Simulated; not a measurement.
# Rh4V4, PBE: a self-consistent calculation at fixed positions

Program: an electronic-structure code (development build), plane waves with its own PAW datasets. The cell is strained, with displaced atoms. It was generated, and needn't be a real material.

## Input

Lengths are in Å, energies in eV and positions fractional. Keys for the starting density, mixing and convergence are left out.

```yaml
crystal:
  lattice:
    - [2.788863, 0.011968, -3.686697]
    - [-0.004941, 5.453528, -0.022082]
    - [2.768652, -0.01691, 3.671243]
  atoms:
    - { symbol: Rh, position: [0.982591, 0.000657, 0.97385] }
    - { symbol: Rh, position: [0.972698, 0.487935, 0.992759] }
    - { symbol: Rh, position: [0.504018, 0.015403, 0.477002] }
    - { symbol: Rh, position: [0.512133, 0.477294, 0.505679] }
    - { symbol: V, position: [0.96633, 0.22762, 0.488549] }
    - { symbol: V, position: [0.973544, 0.724415, 0.510714] }
    - { symbol: V, position: [0.503538, 0.231762, 0.991227] }
    - { symbol: V, position: [0.486915, 0.71888, 0.015418] }
kpoints:
  mp_grid: { grid: [4, 4, 4], shift: [0.0, 0.5, 0.0] }
magnetization:
  spin_polarized: false
scf:
  occupations: { method: fermi_dirac }
  lower_state_search: "off"
hamiltonian:
  pseudopotentials: { kind: paw }
  xc: pbe
basis:
  ecutwfc: 420
```

## Result

- Free energy: -37263.5388 eV per cell, -4657.9424 eV per atom (its zero depends on the PAW datasets)
- Energy extrapolated to zero smearing: -37263.3823 eV per cell
- Valence electrons: 120
- k-points at the start of the run: 32
- Spin: not polarised

Electrons near each atom are the smooth valence density's integral over a sphere (radii in Å: Rh 1.40, V 1.40). The spheres may overlap, only waves up to 11 Å⁻¹ are summed, and the values aren't ionic charges.

| Atom | Electrons |
|---|---|
| Rh 1 | 16.49 |
| Rh 2 | 16.52 |
| Rh 3 | 16.55 |
| Rh 4 | 16.57 |
| V 5 | 12.52 |
| V 6 | 12.35 |
| V 7 | 12.47 |
| V 8 | 12.31 |

Long-wave Fourier components of the smooth valence density, as the integral over the cell of the density times exp(-iG·r), in electrons:

| h k l | d, Å | Re | Im |
|---|---|---|---|
| 0 1 0 | 5.453 | -0.99 | -4.84 |
| 1 0 0 | 4.447 | -0.57 | 8.52 |
| 0 0 1 | 4.423 | -0.05 | 0.88 |
| 1 0 -1 | 3.679 | 11.7 | -6.25 |
| 1 1 0 | 3.452 | 2.25 | 0.97 |
| 0 1 -1 | 3.446 | -0.66 | 2.44 |
| 1 -1 0 | 3.441 | -1.08 | -3.22 |
| 0 1 1 | 3.425 | -0.56 | 1.08 |
| 1 1 -1 | 3.061 | 3.57 | -5.90 |
| 1 -1 -1 | 3.038 | -1.92 | 0.19 |
| 1 0 1 | 2.779 | 8.23 | 1.82 |
| 0 2 0 | 2.727 | 9.19 | -7.06 |
| 1 -1 1 | 2.478 | 2.19 | 5.23 |
| 1 1 1 | 2.474 | -0.79 | -0.60 |

This state isn't known to be the ground state.
